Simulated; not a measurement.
# Hg2Zn4I4S2, r2SCAN with spin-orbit coupling: a self-consistent calculation at fixed positions

Program: an electronic-structure code (development build), plane waves with its own PAW datasets. The cell is a known structure type with other elements put in, at an estimated volume. It was generated, and needn't be a real material.

## Input

Lengths are in Å, energies in eV and positions fractional. Keys for the starting density, mixing and convergence are left out.

```yaml
crystal:
  lattice:
    - [0.0, 7.432243, 0.0]
    - [6.887022, -3.716121, 0.0]
    - [0.0, 0.0, -7.067243]
  atoms:
    - { symbol: Hg, position: [0.016, 0.0, 0.082] }
    - { symbol: Hg, position: [0.984, 0.0, 0.582] }
    - { symbol: Zn, position: [0.4968, 0.6722, 0.2339] }
    - { symbol: Zn, position: [0.5032, 0.3278, 0.7339] }
    - { symbol: Zn, position: [0.8246, 0.3278, 0.2339] }
    - { symbol: Zn, position: [0.1754, 0.6722, 0.7339] }
    - { symbol: I, position: [0.4365, 0.3048, 0.323] }
    - { symbol: I, position: [0.5635, 0.6952, 0.823] }
    - { symbol: I, position: [0.1317, 0.6952, 0.323] }
    - { symbol: I, position: [0.8683, 0.3048, 0.823] }
    - { symbol: S, position: [0.774, 0.0, 0.33] }
    - { symbol: S, position: [0.226, 0.0, 0.83] }
kpoints:
  mp_grid: { grid: [3, 3, 3], shift: [0.0, 0.5, 0.5] }
magnetization:
  noncollinear: true
  spin_orbit: true
scf:
  occupations: { method: fermi_dirac, width: 0.0249 }
hamiltonian:
  pseudopotentials: { kind: paw_fr }
  xc: r2scan
basis:
  ecutwfc: 500
```

## Result

- Free energy: -72774.7912 eV per cell, -6064.5659 eV per atom (its zero depends on the PAW datasets)
- Energy extrapolated to zero smearing: -72774.7902 eV per cell
- Valence electrons: 168
- k-points at the start of the run: 27 (the crystal's symmetry wasn't imposed)
- Spin: spinor wavefunctions, with every site's spin moment under 0.01 μB

Electrons near each atom are the smooth valence density's integral over a sphere (radii in Å: Hg 1.40, Zn 1.40, I 1.40, S 1.32). The spheres may overlap, only waves up to 11 Å⁻¹ are summed, and the values aren't ionic charges.

| Atom | Electrons |
|---|---|
| Hg 1 | 18.64 |
| Hg 2 | 18.64 |
| Zn 3 | 11.02 |
| Zn 4 | 11.02 |
| Zn 5 | 11.02 |
| Zn 6 | 11.02 |
| I 7 | 15.07 |
| I 8 | 15.07 |
| I 9 | 15.07 |
| I 10 | 15.07 |
| S 11 | 5.35 |
| S 12 | 5.35 |

Long-wave Fourier components of the smooth valence density, as its integral over the cell times exp(-iG·r), in electrons:

| h k l | d, Å | Re | Im |
|---|---|---|---|
| 0 1 0 | 6.887 | 5.31 | 0.00 |
| 1 0 0 | 6.541 | 17.7 | 0.00 |
| 1 -1 0 | 6.541 | 17.7 | 0.00 |
| 1 0 1 | 4.800 | -3.76 | 8.28 |
| 1 0 -1 | 4.800 | 3.76 | 8.28 |
| 1 -1 1 | 4.800 | -3.76 | 8.28 |
| 1 -1 -1 | 4.800 | 3.76 | 8.28 |
| 1 1 0 | 3.906 | 60.9 | 0.00 |
| 1 -2 0 | 3.906 | 60.9 | 0.00 |
| 2 -1 0 | 3.716 | -37.7 | 0.00 |
| 0 0 2 | 3.534 | -52.6 | 10.6 |
| 0 2 0 | 3.443 | -20.8 | 0.00 |
| 1 1 1 | 3.419 | 11.7 | -27.2 |
| 1 1 -1 | 3.419 | -11.7 | -27.2 |

This state isn't known to be the ground state.
